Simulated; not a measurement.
# Ta2Te6Fe2, PBE: a self-consistent calculation at fixed positions

Program: an electronic-structure code (development build), plane waves with its own PAW datasets. The cell is disordered. It was generated, and needn't be a real material.

## Input

Lengths are in Å, energies in eV and positions fractional. Keys for the starting density, mixing and convergence are left out.

```yaml
crystal:
  lattice:
    - [6.302297, 0.025507, -1.371862]
    - [0.214212, 7.177585, -0.149316]
    - [-0.089177, 0.457737, 6.37676]
  atoms:
    - { symbol: Ta, position: [0.594615, 0.207384, 0.918452] }
    - { symbol: Ta, position: [0.835707, 0.617416, 0.824249] }
    - { symbol: Te, position: [0.016528, 0.384586, 0.483754] }
    - { symbol: Te, position: [0.616991, 0.582112, 0.231539] }
    - { symbol: Te, position: [0.038891, 0.082624, 0.825935] }
    - { symbol: Te, position: [0.227545, 0.36293, 0.123371] }
    - { symbol: Te, position: [0.798587, 0.928561, 0.423211] }
    - { symbol: Te, position: [0.359865, 0.051553, 0.468159] }
    - { symbol: Fe, position: [0.359943, 0.783196, 0.840683] }
    - { symbol: Fe, position: [0.138556, 0.734731, 0.260207] }
kpoints:
  mp_grid: { grid: [3, 3, 3], shift: [0.0, 0.0, 0.5] }
magnetization:
  spin_polarized: false
scf:
  occupations: { method: fermi_dirac }
  lower_state_search: "off"
hamiltonian:
  pseudopotentials: { kind: paw }
  xc: pbe
basis:
  ecutwfc: 420
```

## Result

- Free energy: -70692.2810 eV per cell, -7069.2281 eV per atom (its zero depends on the PAW datasets)
- Energy extrapolated to zero smearing: -70691.9435 eV per cell
- Valence electrons: 154
- k-points at the start of the run: 14
- Spin: not polarised

Electrons near each atom are the smooth valence density's integral over a sphere (radii in Å: Ta 1.40, Te 1.40, Fe 1.40). The spheres may overlap, only waves up to 11 Å⁻¹ are summed, and the values aren't ionic charges.

| Atom | Electrons |
|---|---|
| Ta 1 | 10.63 |
| Ta 2 | 10.62 |
| Te 3 | 14.04 |
| Te 4 | 13.99 |
| Te 5 | 14.02 |
| Te 6 | 14.08 |
| Te 7 | 14.00 |
| Te 8 | 14.01 |
| Fe 9 | 15.00 |
| Fe 10 | 15.06 |

Long-wave Fourier components of the smooth valence density, as the integral over the cell of the density times exp(-iG·r), in electrons:

| h k l | d, Å | Re | Im |
|---|---|---|---|
| 0 1 0 | 7.164 | 2.67 | 7.56 |
| 1 0 0 | 6.276 | 10.9 | -13.8 |
| 0 0 1 | 6.218 | -0.52 | -8.99 |
| 1 0 -1 | 5.027 | -6.55 | -7.58 |
| 0 1 1 | 4.843 | -6.79 | 18.1 |
| 1 1 0 | 4.843 | -8.17 | -10.2 |
| 1 -1 0 | 4.607 | -0.83 | -0.08 |
| 0 1 -1 | 4.561 | -20.5 | -18.0 |
| 1 -1 -1 | 4.132 | 5.16 | 6.58 |
| 1 1 -1 | 4.098 | 0.02 | -4.32 |
| 1 0 1 | 3.986 | -16.0 | -4.83 |
| 1 1 1 | 3.593 | 38.2 | 7.12 |
| 0 2 0 | 3.582 | -3.61 | -4.01 |
| 1 -1 1 | 3.383 | 5.61 | -10.5 |

This state isn't known to be the ground state. Spin polarisation was switched off, and a magnetic state may lie much lower.
